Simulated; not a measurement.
# Pb4Rh4Ge4, PBE: a self-consistent calculation at fixed positions

Program: an electronic-structure code (development build), plane waves with its own PAW datasets. The cell is a known structure type with other elements put in, at an estimated volume. It was generated, and needn't be a real material.

## Input

Lengths are in Å, energies in eV and positions fractional. Keys for the starting density, mixing and convergence are left out.

```yaml
crystal:
  lattice:
    - [5.816152, 0.0, 0.0]
    - [0.0, 4.087579, 0.0]
    - [0.0, 0.0, 11.685897]
  atoms:
    - { symbol: Pb, position: [0.11787, 0.25, 0.352] }
    - { symbol: Pb, position: [0.38213, 0.75, 0.852] }
    - { symbol: Pb, position: [0.61787, 0.25, 0.148] }
    - { symbol: Pb, position: [0.88213, 0.75, 0.648] }
    - { symbol: Rh, position: [0.09597, 0.25, 0.04111] }
    - { symbol: Rh, position: [0.40403, 0.75, 0.54111] }
    - { symbol: Rh, position: [0.59597, 0.25, 0.45889] }
    - { symbol: Rh, position: [0.90403, 0.75, 0.95889] }
    - { symbol: Ge, position: [0.36901, 0.25, 0.62128] }
    - { symbol: Ge, position: [0.13099, 0.75, 0.12128] }
    - { symbol: Ge, position: [0.86901, 0.25, 0.87872] }
    - { symbol: Ge, position: [0.63099, 0.75, 0.37872] }
kpoints:
  mp_grid: { grid: [3, 5, 2], shift: [0.5, 0.5, 0.0] }
magnetization:
  spin_polarized: false
scf:
  occupations: { method: fermi_dirac }
  lower_state_search: "off"
hamiltonian:
  pseudopotentials: { kind: paw }
  xc: pbe
basis:
  ecutwfc: 420
```

## Result

- Free energy: -90414.7268 eV per cell, -7534.5606 eV per atom (its zero depends on the PAW datasets)
- Energy extrapolated to zero smearing: -90414.6209 eV per cell
- Valence electrons: 180
- k-points at the start of the run: 12
- Spin: not polarised

Electrons near each atom are the smooth valence density's integral over a sphere (radii in Å: Pb 1.40, Rh 1.40, Ge 1.40). The spheres may overlap, only waves up to 11 Å⁻¹ are summed, and the values aren't ionic charges.

| Atom | Electrons |
|---|---|
| Pb 1 | 11.86 |
| Pb 2 | 11.86 |
| Pb 3 | 11.86 |
| Pb 4 | 11.86 |
| Rh 5 | 16.74 |
| Rh 6 | 16.74 |
| Rh 7 | 16.74 |
| Rh 8 | 16.74 |
| Ge 9 | 13.42 |
| Ge 10 | 13.42 |
| Ge 11 | 13.42 |
| Ge 12 | 13.42 |

Long-wave Fourier components of the smooth valence density, as its integral over the cell times exp(-iG·r), in electrons:

| h k l | d, Å | Re | Im |
|---|---|---|---|
| 0 0 2 | 5.843 | 41.2 | 0.00 |
| 1 0 1 | 5.207 | 50.4 | 0.00 |
| 1 0 -1 | 5.207 | 50.4 | 0.00 |
| 1 0 2 | 4.122 | -22.6 | 0.00 |
| 1 0 -2 | 4.122 | 22.6 | 0.00 |
| 0 1 1 | 3.858 | -12.7 | 0.00 |
| 0 1 -1 | 3.858 | 12.7 | 0.00 |
| 1 0 3 | 3.236 | 31.1 | 0.00 |
| 1 0 -3 | 3.236 | 31.1 | 0.00 |
| 1 1 1 | 3.215 | 9.18 | 0.00 |
| 1 1 -1 | 3.215 | 9.18 | 0.00 |
| 1 -1 1 | 3.215 | -9.18 | 0.00 |
| 1 -1 -1 | 3.215 | -9.18 | 0.00 |
| 0 0 4 | 2.921 | -40.7 | 0.00 |

This state isn't known to be the ground state.
